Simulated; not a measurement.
# Cl6Rb2Ti, LDA +U: a self-consistent calculation at fixed positions

Program: an electronic-structure code (development build), plane waves with its own PAW datasets. The cell is a known structure type with other elements put in, at an estimated volume. It was generated, and needn't be a real material.

## Input

Lengths are in Å, energies in eV and positions fractional. Keys for the starting density, mixing and convergence are left out.

```yaml
crystal:
  lattice:
    - [0.0, 4.8795221, 4.8795221]
    - [4.8795221, 0.0, 4.8795221]
    - [4.8795221, 4.8795221, 0.0]
  atoms:
    - { symbol: Cl, position: [0.764, 0.236, 0.236] }
    - { symbol: Cl, position: [0.236, 0.764, 0.236] }
    - { symbol: Cl, position: [0.236, 0.764, 0.764] }
    - { symbol: Cl, position: [0.764, 0.236, 0.764] }
    - { symbol: Cl, position: [0.236, 0.236, 0.764] }
    - { symbol: Cl, position: [0.764, 0.764, 0.236] }
    - { symbol: Rb, position: [0.25, 0.25, 0.25] }
    - { symbol: Rb, position: [0.75, 0.75, 0.75] }
    - { symbol: Ti, position: [0.0, 0.0, 0.0] }
kpoints:
  mp_grid: { grid: [3, 3, 3], shift: [0.0, 0.0, 0.0] }
magnetization:
  spin_polarized: true
scf:
  occupations: { method: fermi_dirac }
hamiltonian:
  pseudopotentials: { kind: paw }
  xc: lda
  hubbard:
    projectors: all-electron-ortho-atomic
    sites:
      - { species: Ti, l: d, u_eff: 3.39 }
      - { species: Cl, l: p, u_eff: 0.0 }
    v: [{ species: [Ti, Cl], l: [d, p], v: 1.09, r_cut: 2.764 }]
basis:
  ecutwfc: 420
```

## Result

- Free energy: -15071.4824 eV per cell, -1674.6092 eV per atom (its zero depends on the PAW datasets)
- Energy extrapolated to zero smearing: -15071.4824 eV per cell
- Valence electrons: 72
- k-points at the start of the run: 4
- Spin: collinear, with every site's spin moment under 0.01 μB

Electrons near each atom are the smooth valence density's integral over a sphere (radii in Å: Cl 1.28, Rb 1.40, Ti 1.40). The spheres may overlap, only waves up to 11 Å⁻¹ are summed, and the values aren't ionic charges.

| Atom | Electrons |
|---|---|
| Cl 1 | 6.22 |
| Cl 2 | 6.22 |
| Cl 3 | 6.22 |
| Cl 4 | 6.22 |
| Cl 5 | 6.22 |
| Cl 6 | 6.22 |
| Rb 7 | 7.43 |
| Rb 8 | 7.43 |
| Ti 9 | 11.29 |

Long-wave Fourier components of the smooth valence density, as its integral over the cell times exp(-iG·r), in electrons:

| h k l | d, Å | Re | Im |
|---|---|---|---|
| 0 0 1 | 5.634 | 13.0 | 0.00 |
| 0 1 0 | 5.634 | 13.0 | 0.00 |
| 1 0 0 | 5.634 | 13.0 | 0.00 |
| 1 1 1 | 5.634 | 13.0 | 0.00 |
| 0 1 1 | 4.880 | 7.69 | 0.00 |
| 1 0 1 | 4.880 | 7.69 | 0.00 |
| 1 1 0 | 4.880 | 7.69 | 0.00 |
| 0 1 -1 | 3.450 | 9.53 | 0.00 |
| 1 0 -1 | 3.450 | 9.53 | 0.00 |
| 1 1 2 | 3.450 | 9.53 | 0.00 |
| 1 2 1 | 3.450 | 9.53 | 0.00 |
| 1 -1 0 | 3.450 | 9.53 | 0.00 |
| 2 1 1 | 3.450 | 9.53 | 0.00 |
| 0 1 2 | 2.942 | 6.41 | 0.00 |

This state isn't known to be the ground state.
